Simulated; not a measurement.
# Ge8Li4Ca4, LDA: a self-consistent calculation at fixed positions

Program: an electronic-structure code (development build), plane waves with its own PAW datasets. The cell is strained, with displaced atoms. It was generated, and needn't be a real material.

## Input

Lengths are in Å, energies in eV and positions fractional. Keys for the starting density, mixing and convergence are left out.

```yaml
crystal:
  lattice:
    - [8.099361, -0.019478, 0.119577]
    - [-0.009486, 3.788121, 0.057781]
    - [0.159584, 0.158348, 10.887207]
  atoms:
    - { symbol: Ge, position: [0.672352, 0.246884, 0.678809] }
    - { symbol: Ge, position: [0.845955, 0.745388, 0.173384] }
    - { symbol: Ge, position: [0.160563, 0.254658, 0.822921] }
    - { symbol: Ge, position: [0.341857, 0.749618, 0.323758] }
    - { symbol: Li, position: [0.987964, 0.245766, 0.614215] }
    - { symbol: Li, position: [0.506431, 0.74231, 0.11858] }
    - { symbol: Li, position: [0.495587, 0.238931, 0.883772] }
    - { symbol: Li, position: [0.004796, 0.755156, 0.38357] }
    - { symbol: Ge, position: [0.218206, 0.247292, 0.439508] }
    - { symbol: Ge, position: [0.275975, 0.76149, 0.940924] }
    - { symbol: Ge, position: [0.716929, 0.246414, 0.065717] }
    - { symbol: Ge, position: [0.774508, 0.739853, 0.561197] }
    - { symbol: Ca, position: [0.13064, 0.2334, 0.135021] }
    - { symbol: Ca, position: [0.368578, 0.756442, 0.632979] }
    - { symbol: Ca, position: [0.636621, 0.245154, 0.356903] }
    - { symbol: Ca, position: [0.861113, 0.742259, 0.864461] }
kpoints:
  mp_grid: { grid: [3, 5, 2], shift: [0.0, 0.5, 0.0] }
magnetization:
  spin_polarized: false
scf:
  occupations: { method: fermi_dirac }
hamiltonian:
  pseudopotentials: { kind: paw }
  xc: lda
basis:
  ecutwfc: 420
```

## Result

- Free energy: -41631.9113 eV per cell, -2601.9945 eV per atom (its zero depends on the PAW datasets)
- Energy extrapolated to zero smearing: -41631.8251 eV per cell
- Valence electrons: 164
- k-points at the start of the run: 16
- Spin: not polarised

Electrons near each atom are the smooth valence density's integral over a sphere (radii in Å: Ge 1.40, Li 1.40, Ca 1.40). The spheres may overlap, only waves up to 11 Å⁻¹ are summed, and the values aren't ionic charges.

| Atom | Electrons |
|---|---|
| Ge 1 | 13.10 |
| Ge 2 | 13.08 |
| Ge 3 | 13.04 |
| Ge 4 | 13.04 |
| Li 5 | 2.84 |
| Li 6 | 2.85 |
| Li 7 | 2.80 |
| Li 8 | 2.81 |
| Ge 9 | 13.05 |
| Ge 10 | 13.04 |
| Ge 11 | 13.05 |
| Ge 12 | 13.09 |
| Ca 13 | 8.45 |
| Ca 14 | 8.44 |
| Ca 15 | 8.47 |
| Ca 16 | 8.46 |

Long-wave Fourier components of the smooth valence density, as its integral over the cell times exp(-iG·r), in electrons:

| h k l | d, Å | Re | Im |
|---|---|---|---|
| 0 0 1 | 10.880 | 0.46 | -0.66 |
| 1 0 0 | 8.097 | 0.84 | 0.96 |
| 1 0 1 | 6.589 | 10.2 | 0.39 |
| 1 0 -1 | 6.405 | 11.0 | -0.54 |
| 0 0 2 | 5.440 | 1.99 | -1.07 |
| 1 0 2 | 4.579 | 42.6 | -2.08 |
| 1 0 -2 | 4.455 | -42.1 | -1.10 |
| 2 0 0 | 4.048 | -56.1 | -0.47 |
| 2 0 1 | 3.831 | 9.34 | -3.19 |
| 0 1 0 | 3.787 | 1.10 | -0.03 |
| 2 0 -1 | 3.758 | -7.74 | 1.79 |
| 0 0 3 | 3.627 | -0.60 | -0.60 |
| 0 1 1 | 3.610 | 9.42 | -0.55 |
| 0 1 -1 | 3.544 | -7.60 | 0.40 |

This state isn't known to be the ground state.
